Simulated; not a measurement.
# Rh2Bi4, a composed functional: a self-consistent calculation at fixed positions

Program: an electronic-structure code (development build), plane waves with its own PAW datasets. The cell is a known structure type with other elements put in, at an estimated volume. It was generated, and needn't be a real material.

## Input

Lengths are in Å, energies in eV and positions fractional. Keys for the starting density, mixing and convergence are left out.

```yaml
crystal:
  lattice:
    - [-3.324089, 3.324089, 2.925258]
    - [3.324089, -3.324089, 2.925258]
    - [3.324089, 3.324089, -2.925258]
  atoms:
    - { symbol: Rh, position: [0.25, 0.25, 0.0] }
    - { symbol: Rh, position: [0.75, 0.75, 0.0] }
    - { symbol: Bi, position: [0.658, 0.158, 0.816] }
    - { symbol: Bi, position: [0.158, 0.342, 0.5] }
    - { symbol: Bi, position: [0.342, 0.842, 0.184] }
    - { symbol: Bi, position: [0.842, 0.658, 0.5] }
kpoints:
  mp_grid: { grid: [3, 3, 2], shift: [0, 0, 0] }
magnetization:
  spin_polarized: false
scf:
  occupations: { method: fermi_dirac }
hamiltonian:
  pseudopotentials: { kind: paw }
  xc:
    exchange: pbe
    correlation: pbe
    exx: [{ coeff: 0.299, omega: 0.67 }, { coeff: 0.059 }]
basis:
  ecutwfc: 420
```

## Result

The hybrid ran on the mesh above. Its free energy and density were then corrected to a 4×4×4 mesh, by adding the change that a PBE run showed between the two meshes.

- Free energy: -62411.4027 eV per cell, -10401.9004 eV per atom (its zero depends on the PAW datasets)
- Valence electrons: 94
- k-points at the start of the run: 8
- Spin: not polarised

Electrons near each atom are the smooth valence density's integral over a sphere (radii in Å: Rh 1.40, Bi 1.40). The spheres may overlap, only waves up to 11 Å⁻¹ are summed, and the values aren't ionic charges.

| Atom | Electrons |
|---|---|
| Rh 1 | 16.34 |
| Rh 2 | 16.34 |
| Bi 3 | 12.88 |
| Bi 4 | 12.88 |
| Bi 5 | 12.88 |
| Bi 6 | 12.88 |

Long-wave Fourier components of the smooth valence density, as its integral over the cell times exp(-iG·r), in electrons:

| h k l | d, Å | Re | Im |
|---|---|---|---|
| 0 0 1 | 4.701 | 14.7 | 0.00 |
| 1 -1 0 | 4.701 | 14.7 | 0.00 |
| 1 -1 1 | 3.324 | 9.31 | 0.00 |
| 1 -1 -1 | 3.324 | 9.31 | 0.00 |
| 1 1 -1 | 2.925 | 9.53 | 0.00 |
| 0 1 -2 | 2.651 | -20.9 | 0.00 |
| 1 0 1 | 2.651 | -20.9 | 0.00 |
| 0 1 1 | 2.651 | 20.9 | 0.00 |
| 1 0 -2 | 2.651 | 20.9 | 0.00 |
| 1 -2 1 | 2.651 | 20.9 | 0.00 |
| 2 -1 0 | 2.651 | 20.9 | 0.00 |
| 1 -2 0 | 2.651 | -20.9 | 0.00 |
| 2 -1 -1 | 2.651 | -20.9 | 0.00 |
| 1 1 0 | 2.484 | -25.4 | 0.00 |

This state isn't known to be the ground state.
